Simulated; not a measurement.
# F6CuSn, PBE: a self-consistent calculation at fixed positions

Program: an electronic-structure code (development build), plane waves with its own PAW datasets. The cell is strained, with displaced atoms. It was generated, and needn't be a real material.

## Input

Lengths are in Å, energies in eV and positions fractional. Keys for the starting density, mixing and convergence are left out.

```yaml
crystal:
  lattice:
    - [2.605399, 4.48606, 0.010188]
    - [-2.604127, 4.485326, 0.002762]
    - [-2.597883, 1.501575, 4.65564]
  atoms:
    - { symbol: F, position: [0.421159, 0.562173, 0.243413] }
    - { symbol: F, position: [0.012638, 0.160556, 0.275771] }
    - { symbol: F, position: [0.793405, 0.784342, 0.233543] }
    - { symbol: F, position: [0.592167, 0.431635, 0.770217] }
    - { symbol: F, position: [0.975187, 0.83791, 0.755367] }
    - { symbol: F, position: [0.172411, 0.248876, 0.73144] }
    - { symbol: Cu, position: [0.485421, 0.006209, 0.496653] }
    - { symbol: Sn, position: [0.986253, 0.983362, 0.995625] }
kpoints:
  mp_grid: { grid: [4, 5, 4], shift: [0.0, 0.5, 0.0] }
magnetization:
  spin_polarized: false
scf:
  occupations: { method: fermi_dirac }
  lower_state_search: "off"
hamiltonian:
  pseudopotentials: { kind: paw }
  xc: pbe
basis:
  ecutwfc: 420
```

## Result

- Free energy: -17496.9398 eV per cell, -2187.1175 eV per atom (its zero depends on the PAW datasets)
- Energy extrapolated to zero smearing: -17496.8211 eV per cell
- Valence electrons: 75
- k-points at the start of the run: 42
- Spin: not polarised

Electrons near each atom are the smooth valence density's integral over a sphere (radii in Å: F 0.96, Cu 1.40, Sn 1.40). The spheres may overlap, only waves up to 11 Å⁻¹ are summed, and the values aren't ionic charges.

| Atom | Electrons |
|---|---|
| F 1 | 6.67 |
| F 2 | 6.61 |
| F 3 | 6.73 |
| F 4 | 6.71 |
| F 5 | 6.77 |
| F 6 | 6.64 |
| Cu 7 | 17.60 |
| Sn 8 | 13.11 |

Long-wave Fourier components of the smooth valence density, as its integral over the cell times exp(-iG·r), in electrons:

| h k l | d, Å | Re | Im |
|---|---|---|---|
| 0 0 1 | 4.657 | -5.84 | -0.03 |
| 1 0 0 | 4.293 | 0.24 | 0.79 |
| 0 1 1 | 4.286 | -0.70 | 2.60 |
| 1 1 0 | 4.267 | 0.45 | 0.95 |
| 0 1 0 | 3.788 | 21.5 | 0.03 |
| 1 0 -1 | 3.780 | 19.5 | 1.80 |
| 1 1 1 | 3.780 | 21.7 | 4.29 |
| 1 0 1 | 2.766 | 22.7 | 5.16 |
| 0 1 2 | 2.759 | 25.8 | 1.22 |
| 1 1 -1 | 2.752 | 24.9 | 3.42 |
| 1 -1 -1 | 2.605 | 7.35 | 0.48 |
| 2 1 0 | 2.594 | 7.85 | 3.81 |
| 1 2 1 | 2.593 | 5.96 | 2.95 |
| 0 1 -1 | 2.376 | -12.3 | 3.77 |

This state isn't known to be the ground state.
